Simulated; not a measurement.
# SrVSe2, LC-ωPBE: a self-consistent calculation at fixed positions

Program: an electronic-structure code (development build), plane waves with its own PAW datasets. The cell is a known structure type with other elements put in, at an estimated volume. It was generated, and needn't be a real material.

## Input

Lengths are in Å, energies in eV and positions fractional. Keys for the starting density, mixing and convergence are left out.

```yaml
crystal:
  lattice:
    - [1.975042, 3.420866, 0.0]
    - [-1.975042, 3.420866, 0.0]
    - [0.0, -2.280577, 7.139287]
  atoms:
    - { symbol: Sr, position: [0.5, 0.5, 0.5] }
    - { symbol: V, position: [0.0, 0.0, 0.0], spin: 2.0 }
    - { symbol: Se, position: [0.2655, 0.2655, 0.7965] }
    - { symbol: Se, position: [0.7345, 0.7345, 0.2035] }
kpoints:
  mp_grid: { grid: [5, 5, 3], shift: [0, 0, 0] }
magnetization:
  spin_polarized: true
scf:
  occupations: { method: fermi_dirac }
hamiltonian:
  pseudopotentials: { kind: paw }
  xc: lc_wpbe
basis:
  ecutwfc: 420
```

## Result

- Free energy: -17403.2074 eV per cell, -4350.8018 eV per atom (its zero depends on the PAW datasets)
- Energy extrapolated to zero smearing: -17403.2074 eV per cell
- Valence electrons: 55
- k-points at the start of the run: 24
- Spin: collinear
- Total spin moment of the cell: about 3.0 μB

Electrons near each atom are the smooth valence density's integral over a sphere (radii in Å: Sr 1.40, V 1.40, Se 1.40). The spheres may overlap, only waves up to 11 Å⁻¹ are summed, and the values aren't ionic charges. The spin moments are the program's own, from other spheres that don't overlap.

| Atom | Electrons | Spin moment, μB |
|---|---|---|
| Sr 1 | 8.01 | 0.00 |
| V 2 | 11.77 | 2.62 |
| Se 3 | 15.20 | -0.02 |
| Se 4 | 15.20 | -0.02 |

Long-wave Fourier components of the smooth valence density, as its integral over the cell times exp(-iG·r), in electrons:

| h k l | d, Å | Re | Im |
|---|---|---|---|
| 0 0 1 | 7.139 | 12.1 | 0.00 |
| 0 0 2 | 3.570 | -5.63 | 0.00 |
| 0 1 0 | 3.378 | 1.46 | 0.00 |
| 1 0 0 | 3.378 | 1.46 | 0.00 |
| 1 1 -1 | 3.378 | 1.46 | 0.00 |
| 0 1 -1 | 3.259 | -8.80 | 0.00 |
| 1 0 -1 | 3.259 | -8.80 | 0.00 |
| 1 1 0 | 3.259 | -8.80 | 0.00 |
| 0 1 1 | 2.883 | 32.2 | 0.00 |
| 1 0 1 | 2.883 | 32.2 | 0.00 |
| 1 1 -2 | 2.883 | 32.2 | 0.00 |
| 0 1 -2 | 2.673 | -5.67 | 0.00 |
| 1 0 -2 | 2.673 | -5.67 | 0.00 |
| 1 1 1 | 2.673 | -5.67 | 0.00 |

This state isn't known to be the ground state.
